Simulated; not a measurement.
# Cu2F4, a composed functional: a self-consistent calculation at fixed positions

Program: an electronic-structure code (development build), plane waves with its own PAW datasets. The cell is a crystal's, with a point defect. It was generated, and needn't be a real material.

## Input

Lengths are in Å, energies in eV and positions fractional. Keys for the starting density, mixing and convergence are left out.

```yaml
crystal:
  lattice:
    - [4.624634, 0.116544, -0.075272]
    - [0.115274, 4.430264, 0.102696]
    - [-0.442606, 0.0648, 3.438615]
  atoms:
    - { symbol: Cu, position: [0.00351, 0.997989, 0.008176], spin: 1.0 }
    - { symbol: F, position: [0.499748, 0.500338, 0.507861] }
    - { symbol: F, position: [0.302191, 0.313888, 0.043378] }
    - { symbol: F, position: [0.201932, 0.797498, 0.454242] }
    - { symbol: Cu, position: [0.687426, 0.699245, 0.956827], spin: -1.0 }
    - { symbol: F, position: [0.801766, 0.201813, 0.538784] }
kpoints:
  mp_grid: { grid: [2, 2, 3], shift: [0, 0, 0] }
magnetization:
  spin_polarized: true
scf:
  occupations: { method: methfessel_paxton, width: 0.0202 }
hamiltonian:
  pseudopotentials: { kind: paw }
  xc:
    exchange: pbe
    correlation: pbe
    exx: [{ coeff: 0.195, omega: 1.191 }, { coeff: 0.052 }]
basis:
  ecutwfc: 420
```

## Result

The hybrid ran on the mesh above. Its free energy and density were then corrected to a 4×4×5 mesh, by adding the change that a PBE run showed between the two meshes.

- Free energy: -16471.8682 eV per cell, -2745.3114 eV per atom (its zero depends on the PAW datasets)
- Valence electrons: 66
- k-points at the start of the run: 8
- Spin: collinear
- Total spin moment of the cell: about -2.0 μB

Electrons near each atom are the smooth valence density's integral over a sphere (radii in Å: Cu 1.40, F 0.96). The spheres may overlap, only waves up to 11 Å⁻¹ are summed, and the values aren't ionic charges. The spin moments are the program's own, from other spheres that don't overlap.

| Atom | Electrons | Spin moment, μB |
|---|---|---|
| Cu 1 | 19.06 | -0.49 |
| F 2 | 6.55 | -0.59 |
| F 3 | 6.65 | -0.19 |
| F 4 | 6.66 | -0.22 |
| Cu 5 | 18.43 | -0.30 |
| F 6 | 6.64 | -0.22 |

Long-wave Fourier components of the smooth valence density, as its integral over the cell times exp(-iG·r), in electrons:

| h k l | d, Å | Re | Im |
|---|---|---|---|
| 1 0 0 | 4.572 | 5.84 | 8.80 |
| 0 1 0 | 4.423 | 6.34 | 9.97 |
| 0 0 1 | 3.428 | 18.7 | 1.84 |
| 1 1 0 | 3.273 | 16.0 | -6.05 |
| 1 -1 0 | 3.092 | 31.3 | 1.13 |
| 1 0 -1 | 2.957 | 17.1 | 9.65 |
| 0 1 1 | 2.772 | 7.57 | 6.78 |
| 0 1 -1 | 2.651 | 11.9 | 9.96 |
| 1 0 1 | 2.569 | 1.70 | 5.31 |
| 1 -1 -1 | 2.462 | 34.9 | -1.36 |
| 1 1 -1 | 2.455 | -17.1 | -2.69 |
| 1 1 1 | 2.289 | -10.1 | -7.21 |
| 2 0 0 | 2.286 | -2.87 | -6.49 |
| 0 2 0 | 2.211 | -3.63 | -3.88 |

This state isn't known to be the ground state.
